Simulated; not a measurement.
# BrMg, LDA: a self-consistent calculation at fixed positions

Program: an electronic-structure code (development build), plane waves with its own PAW datasets. The cell is a known structure type with other elements put in, then strained and with its atoms displaced. It was generated, and needn't be a real material.

## Input

Lengths are in Å, energies in eV and positions fractional. Keys for the starting density, mixing and convergence are left out.

```yaml
crystal:
  lattice:
    - [3.700581, -0.082172, 0.023297]
    - [-0.082172, 3.676314, -0.012031]
    - [0.023297, -0.012031, 3.91192]
  atoms:
    - { symbol: Br, position: [0.493963, 0.490641, 0.509807] }
    - { symbol: Mg, position: [0.042795, 0.028007, 0.913843] }
kpoints:
  mp_grid: { grid: [5, 5, 5], shift: [0.0, 0.5, 0.5] }
magnetization:
  spin_polarized: false
scf:
  occupations: { method: fermi_dirac, width: 0.0316 }
  lower_state_search: "off"
hamiltonian:
  pseudopotentials: { kind: paw }
  xc: lda
basis:
  ecutwfc: 420
```

## Result

- Free energy: -4596.4139 eV per cell, -2298.2069 eV per atom (its zero depends on the PAW datasets)
- Energy extrapolated to zero smearing: -4596.4116 eV per cell
- Valence electrons: 17
- k-points at the start of the run: 63
- Spin: not polarised

Electrons near each atom are the smooth valence density's integral over a sphere (radii in Å: Br 1.40, Mg 1.40). The spheres may overlap, only waves up to 11 Å⁻¹ are summed, and the values aren't ionic charges.

| Atom | Electrons |
|---|---|
| Br 1 | 6.02 |
| Mg 2 | 8.69 |

Long-wave Fourier components of the smooth valence density, as its integral over the cell times exp(-iG·r), in electrons:

| h k l | d, Å | Re | Im |
|---|---|---|---|
| 0 0 1 | 3.912 | 2.53 | 4.27 |
| 1 0 0 | 3.698 | 3.46 | -2.18 |
| 0 1 0 | 3.674 | 3.62 | -1.56 |
| 1 0 1 | 2.703 | 8.78 | 1.75 |
| 0 1 -1 | 2.686 | 7.28 | -4.11 |
| 1 0 -1 | 2.671 | 6.81 | -4.60 |
| 0 1 1 | 2.670 | 8.46 | 2.38 |
| 1 -1 0 | 2.666 | 8.86 | -0.66 |
| 1 1 0 | 2.550 | 7.85 | -2.62 |
| 1 -1 1 | 2.216 | 4.32 | 2.76 |
| 1 -1 -1 | 2.190 | 3.75 | -3.66 |
| 1 1 1 | 2.140 | 4.93 | 0.53 |
| 1 1 -1 | 2.132 | 2.29 | -5.15 |
| 0 0 2 | 1.956 | 3.29 | 4.94 |

This state isn't known to be the ground state.
